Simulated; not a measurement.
# Pd2H8Rb4, PBE: a self-consistent calculation at fixed positions

Program: an electronic-structure code (development build), plane waves with its own PAW datasets. The cell is strained, with displaced atoms. It was generated, and needn't be a real material.

## Input

Lengths are in Å, energies in eV and positions fractional. Keys for the starting density, mixing and convergence are left out.

```yaml
crystal:
  lattice:
    - [5.781532, 0.011652, 0.003752]
    - [0.011652, 5.778554, -0.022619]
    - [0.00547, -0.032975, 8.504364]
  atoms:
    - { symbol: Pd, position: [0.992952, 0.009188, 0.001314] }
    - { symbol: Pd, position: [0.501605, 0.497654, 0.500732] }
    - { symbol: H, position: [0.2056, 0.194715, 0.99228] }
    - { symbol: H, position: [0.298162, 0.699625, 0.497132] }
    - { symbol: H, position: [0.80339, 0.803754, 0.99895] }
    - { symbol: H, position: [0.698907, 0.301306, 0.497061] }
    - { symbol: H, position: [0.993678, 0.999035, 0.196905] }
    - { symbol: H, position: [0.513448, 0.494591, 0.700431] }
    - { symbol: H, position: [0.509346, 0.495328, 0.312244] }
    - { symbol: H, position: [0.998269, 0.999052, 0.8099] }
    - { symbol: Rb, position: [0.991665, 0.4966, 0.250659] }
    - { symbol: Rb, position: [0.991892, 0.499323, 0.748418] }
    - { symbol: Rb, position: [0.505455, 0.000904, 0.252757] }
    - { symbol: Rb, position: [0.511473, 0.997893, 0.74655] }
kpoints:
  mp_grid: { grid: [3, 3, 2], shift: [0.5, 0.0, 0.5] }
magnetization:
  spin_polarized: true
scf:
  occupations: { method: fermi_dirac }
hamiltonian:
  pseudopotentials: { kind: paw }
  xc: pbe
total_charge: 1
basis:
  ecutwfc: 420
```

## Result

- Free energy: -27148.4781 eV per cell, -1939.1770 eV per atom (its zero depends on the PAW datasets)
- Energy extrapolated to zero smearing: -27148.3579 eV per cell
- Valence electrons: 79
- k-points at the start of the run: 9
- Spin: collinear
- Total spin moment of the cell: about 0.7 μB

Electrons near each atom are the smooth valence density's integral over a sphere (radii in Å: Pd 1.40, H 0.66, Rb 1.40). The spheres may overlap, only waves up to 11 Å⁻¹ are summed, and the values aren't ionic charges. The spin moments are the program's own, from other spheres that don't overlap.

| Atom | Electrons | Spin moment, μB |
|---|---|---|
| Pd 1 | 17.61 | 0.12 |
| Pd 2 | 17.61 | 0.13 |
| H 3 | 0.67 | 0.01 |
| H 4 | 0.67 | 0.01 |
| H 5 | 0.68 | 0.01 |
| H 6 | 0.69 | 0.01 |
| H 7 | 0.67 | 0.01 |
| H 8 | 0.65 | 0.01 |
| H 9 | 0.69 | 0.01 |
| H 10 | 0.68 | 0.01 |
| Rb 11 | 7.45 | 0.00 |
| Rb 12 | 7.45 | 0.00 |
| Rb 13 | 7.45 | 0.00 |
| Rb 14 | 7.45 | 0.00 |

Long-wave Fourier components of the smooth valence density, as its integral over the cell times exp(-iG·r), in electrons:

| h k l | d, Å | Re | Im |
|---|---|---|---|
| 0 0 1 | 8.504 | -0.42 | -0.02 |
| 1 0 0 | 5.782 | -0.02 | 2.47 |
| 0 1 0 | 5.778 | 0.02 | -1.31 |
| 0 1 -1 | 4.797 | 32.5 | -0.40 |
| 1 0 1 | 4.784 | 32.4 | 0.24 |
| 1 0 -1 | 4.778 | 32.7 | 0.67 |
| 0 1 1 | 4.762 | 32.1 | -0.86 |
| 0 0 2 | 4.252 | 5.81 | -0.15 |
| 1 1 0 | 4.095 | 9.24 | -0.27 |
| 1 -1 0 | 4.079 | 9.09 | 1.08 |
| 1 1 -1 | 3.696 | -2.78 | -0.07 |
| 1 -1 1 | 3.687 | 3.28 | 1.78 |
| 1 1 1 | 3.683 | -3.04 | -0.27 |
| 1 -1 -1 | 3.668 | 3.57 | 1.67 |

This state isn't known to be the ground state.
